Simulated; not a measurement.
# Gd2S4, PBE: a self-consistent calculation at fixed positions

Program: an electronic-structure code (development build), plane waves with its own PAW datasets. The cell is strained, with displaced atoms. It was generated, and needn't be a real material.

## Input

Lengths are in Å, energies in eV and positions fractional. Keys for the starting density, mixing and convergence are left out.

```yaml
crystal:
  lattice:
    - [0.021379, 3.780772, 3.872631]
    - [3.84463, -0.002344, 3.896355]
    - [3.830963, 3.79083, 0.011322]
  atoms:
    - { symbol: Gd, position: [0.993018, 0.009267, 0.997527], spin: 7, spin_axis: [1.0, 0.0, 0.0] }
    - { symbol: Gd, position: [0.243256, 0.252284, 0.255519], spin: 7, spin_axis: [-0.5, 0.86602, 0.0] }
    - { symbol: S, position: [0.620893, 0.616798, 0.624728] }
    - { symbol: S, position: [0.129061, 0.624665, 0.623362] }
    - { symbol: S, position: [0.624448, 0.628959, 0.118638] }
    - { symbol: S, position: [0.625377, 0.113135, 0.644853] }
kpoints:
  mp_grid: { grid: [4, 4, 4], shift: [0.5, 0.5, 0.5] }
magnetization:
  noncollinear: true
  spin_orbit: false
scf:
  occupations: { method: fermi_dirac, width: 0.0101 }
hamiltonian:
  pseudopotentials: { kind: paw }
  xc: pbe
basis:
  ecutwfc: 420
```

## Result

- Free energy: -22273.9300 eV per cell, -3712.3217 eV per atom (its zero depends on the PAW datasets)
- Energy extrapolated to zero smearing: -22273.9292 eV per cell
- Valence electrons: 60
- k-points at the start of the run: 32
- Spin: spinor wavefunctions
- Total spin moment of the cell: about (7.4, 12.6, 0.0) μB

Electrons near each atom are the smooth valence density's integral over a sphere (radii in Å: Gd 1.40, S 1.32). The spheres may overlap, only waves up to 11 Å⁻¹ are summed, and the values aren't ionic charges. The spin moments are the program's own, under a smooth weight round each atom that overlaps its neighbours', so an atom can show some of a neighbour's spin and they needn't add up to the total.

| Atom | Electrons | Spin moment (x, y, z), μB |
|---|---|---|
| Gd 1 | 15.76 | 3.38, 5.77, 0.00 |
| Gd 2 | 15.76 | 3.37, 5.77, 0.00 |
| S 3 | 5.24 | 0.00, 0.01, 0.00 |
| S 4 | 5.26 | 0.00, -0.01, 0.00 |
| S 5 | 5.27 | 0.00, -0.01, 0.00 |
| S 6 | 5.27 | 0.00, -0.01, 0.00 |

Long-wave Fourier components of the smooth valence density, as its integral over the cell times exp(-iG·r), in electrons:

| h k l | d, Å | Re | Im |
|---|---|---|---|
| 0 1 0 | 4.438 | 7.60 | -8.35 |
| 1 1 1 | 4.434 | 7.38 | 8.04 |
| 0 0 1 | 4.418 | 7.66 | -7.02 |
| 1 0 0 | 4.402 | 8.08 | -7.21 |
| 1 1 0 | 3.879 | 0.03 | -0.50 |
| 0 1 1 | 3.827 | 0.38 | 0.11 |
| 1 0 1 | 3.787 | -0.49 | 0.69 |
| 1 2 1 | 2.737 | 19.1 | -1.11 |
| 0 1 -1 | 2.714 | 18.9 | -0.74 |
| 1 0 -1 | 2.712 | 18.8 | 1.46 |
| 2 1 1 | 2.705 | 18.8 | 0.56 |
| 1 1 2 | 2.695 | 18.7 | -0.89 |
| 1 -1 0 | 2.689 | 18.6 | 1.72 |
| 1 2 0 | 2.338 | 9.82 | 9.88 |

This state isn't known to be the ground state.
